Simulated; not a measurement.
# Mn2Ir2MgTl, a composed functional: a self-consistent calculation at fixed positions

Program: an electronic-structure code (development build), plane waves with its own PAW datasets. The cell is a stack of two films. It was generated, and needn't be a real material.

## Input

Lengths are in Å, energies in eV and positions fractional. Keys for the starting density, mixing and convergence are left out.

```yaml
crystal:
  lattice:
    - [3.785131, -0.01113, -0.007217]
    - [0.010813, -3.596253, -0.022822]
    - [-0.016099, 0.052401, 8.548992]
  atoms:
    - { symbol: Mn, position: [0.919995, 0.601955, 0.111261] }
    - { symbol: Mn, position: [0.426279, 0.666057, 0.360767] }
    - { symbol: Ir, position: [0.88521, 0.126566, 0.369307] }
    - { symbol: Ir, position: [0.4322, 0.161453, 0.124903] }
    - { symbol: Mg, position: [0.253442, 0.088281, 0.636806] }
    - { symbol: Tl, position: [0.746985, 0.626332, 0.831572] }
kpoints:
  mp_grid: { grid: [5, 5, 2], shift: [0.0, 0.5, 0.5] }
magnetization:
  spin_polarized: false
scf:
  occupations: { method: fermi_dirac }
  lower_state_search: "off"
hamiltonian:
  pseudopotentials: { kind: paw }
  xc: { exchange: r2scan, correlation: pbesol }
basis:
  ecutwfc: 500
```

## Result

- Free energy: -45135.4916 eV per cell, -7522.5819 eV per atom (its zero depends on the PAW datasets)
- Energy extrapolated to zero smearing: -45135.3255 eV per cell
- Valence electrons: 87
- k-points at the start of the run: 25
- Spin: not polarised

Electrons near each atom are the smooth valence density's integral over a sphere (radii in Å: Mn 1.40, Ir 1.40, Mg 1.40, Tl 1.40). The spheres may overlap, only waves up to 11 Å⁻¹ are summed, and the values aren't ionic charges.

| Atom | Electrons |
|---|---|
| Mn 1 | 14.63 |
| Mn 2 | 14.54 |
| Ir 3 | 15.95 |
| Ir 4 | 15.93 |
| Mg 5 | 8.85 |
| Tl 6 | 11.38 |

Long-wave Fourier components of the smooth valence density, as its integral over the cell times exp(-iG·r), in electrons:

| h k l | d, Å | Re | Im |
|---|---|---|---|
| 0 0 1 | 8.548 | 1.86 | -25.4 |
| 0 0 2 | 4.274 | -6.83 | -0.13 |
| 1 0 0 | 3.785 | -2.42 | 4.25 |
| 0 1 0 | 3.596 | -0.01 | 0.49 |
| 1 0 -1 | 3.466 | 0.46 | 5.57 |
| 1 0 1 | 3.456 | 1.45 | 9.95 |
| 0 1 -1 | 3.329 | -8.57 | 2.60 |
| 0 1 1 | 3.300 | -13.6 | 3.22 |
| 0 0 3 | 2.849 | 3.61 | -22.6 |
| 1 0 -2 | 2.839 | 16.0 | 0.61 |
| 1 0 2 | 2.828 | -10.4 | -2.98 |
| 0 1 -2 | 2.769 | 11.8 | 3.01 |
| 0 1 2 | 2.735 | -10.6 | -6.80 |
| 1 1 0 | 2.615 | -7.79 | -9.55 |

This state isn't known to be the ground state.
